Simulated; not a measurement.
# Cs2Co2Cl6, a composed functional: a self-consistent calculation at fixed positions

Program: an electronic-structure code (development build), plane waves with its own PAW datasets. The cell is strained, with displaced atoms. It was generated, and needn't be a real material.

## Input

Lengths are in Å, energies in eV and positions fractional. Keys for the starting density, mixing and convergence are left out.

```yaml
crystal:
  lattice:
    - [7.010135, -0.051291, 0.015244]
    - [-3.549487, 6.194911, -0.053689]
    - [0.012767, -0.044548, 5.786719]
  atoms:
    - { symbol: Cs, position: [0.339122, 0.681562, 0.750473] }
    - { symbol: Cs, position: [0.653477, 0.332118, 0.218584] }
    - { symbol: Co, position: [0.01598, 0.01484, 0.000613] }
    - { symbol: Co, position: [0.983819, 0.992565, 0.467375] }
    - { symbol: Cl, position: [0.136324, 0.826453, 0.222433] }
    - { symbol: Cl, position: [0.333126, 0.166419, 0.784805] }
    - { symbol: Cl, position: [0.152531, 0.323756, 0.240699] }
    - { symbol: Cl, position: [0.839645, 0.156633, 0.760552] }
    - { symbol: Cl, position: [0.672762, 0.858332, 0.255179] }
    - { symbol: Cl, position: [0.839541, 0.68245, 0.758212] }
kpoints:
  mp_grid: { grid: [3, 3, 3], shift: [0.0, 0.0, 0.5] }
magnetization:
  spin_polarized: false
scf:
  occupations: { method: fermi_dirac }
  lower_state_search: "off"
hamiltonian:
  pseudopotentials: { kind: paw }
  xc:
    exchange: { pbe: { weight: 1.0, kappa: 0.993, mu: 0.2186 } }
    correlation: pbesol
basis:
  ecutwfc: 420
```

## Result

- Free energy: -28144.7030 eV per cell, -2814.4703 eV per atom (its zero depends on the PAW datasets)
- Energy extrapolated to zero smearing: -28144.5193 eV per cell
- Valence electrons: 94
- k-points at the start of the run: 14
- Spin: not polarised

Electrons near each atom are the smooth valence density's integral over a sphere (radii in Å: Cs 1.40, Co 1.39, Cl 1.28). The spheres may overlap, only waves up to 11 Å⁻¹ are summed, and the values aren't ionic charges.

| Atom | Electrons |
|---|---|
| Cs 1 | 6.71 |
| Cs 2 | 6.72 |
| Co 3 | 16.55 |
| Co 4 | 16.35 |
| Cl 5 | 6.25 |
| Cl 6 | 6.23 |
| Cl 7 | 6.24 |
| Cl 8 | 6.22 |
| Cl 9 | 6.26 |
| Cl 10 | 6.21 |

Long-wave Fourier components of the smooth valence density, as its integral over the cell times exp(-iG·r), in electrons:

| h k l | d, Å | Re | Im |
|---|---|---|---|
| 0 1 0 | 6.168 | 32.7 | -0.59 |
| 1 -1 0 | 6.133 | 31.4 | 0.78 |
| 1 0 0 | 6.057 | 31.5 | 0.69 |
| 0 0 1 | 5.786 | 4.74 | -3.08 |
| 0 1 -1 | 4.252 | 1.66 | -0.77 |
| 1 -1 1 | 4.232 | -0.02 | -6.29 |
| 1 0 -1 | 4.192 | -0.67 | 0.13 |
| 0 1 1 | 4.189 | -0.52 | -6.11 |
| 1 -1 -1 | 4.185 | 0.36 | -0.32 |
| 1 0 1 | 4.176 | 1.26 | -7.21 |
| 1 -2 0 | 3.570 | 26.2 | 3.02 |
| 1 1 0 | 3.525 | 25.7 | 1.09 |
| 2 -1 0 | 3.505 | 26.0 | 0.78 |
| 0 2 0 | 3.084 | 10.7 | -0.63 |

This state isn't known to be the ground state.
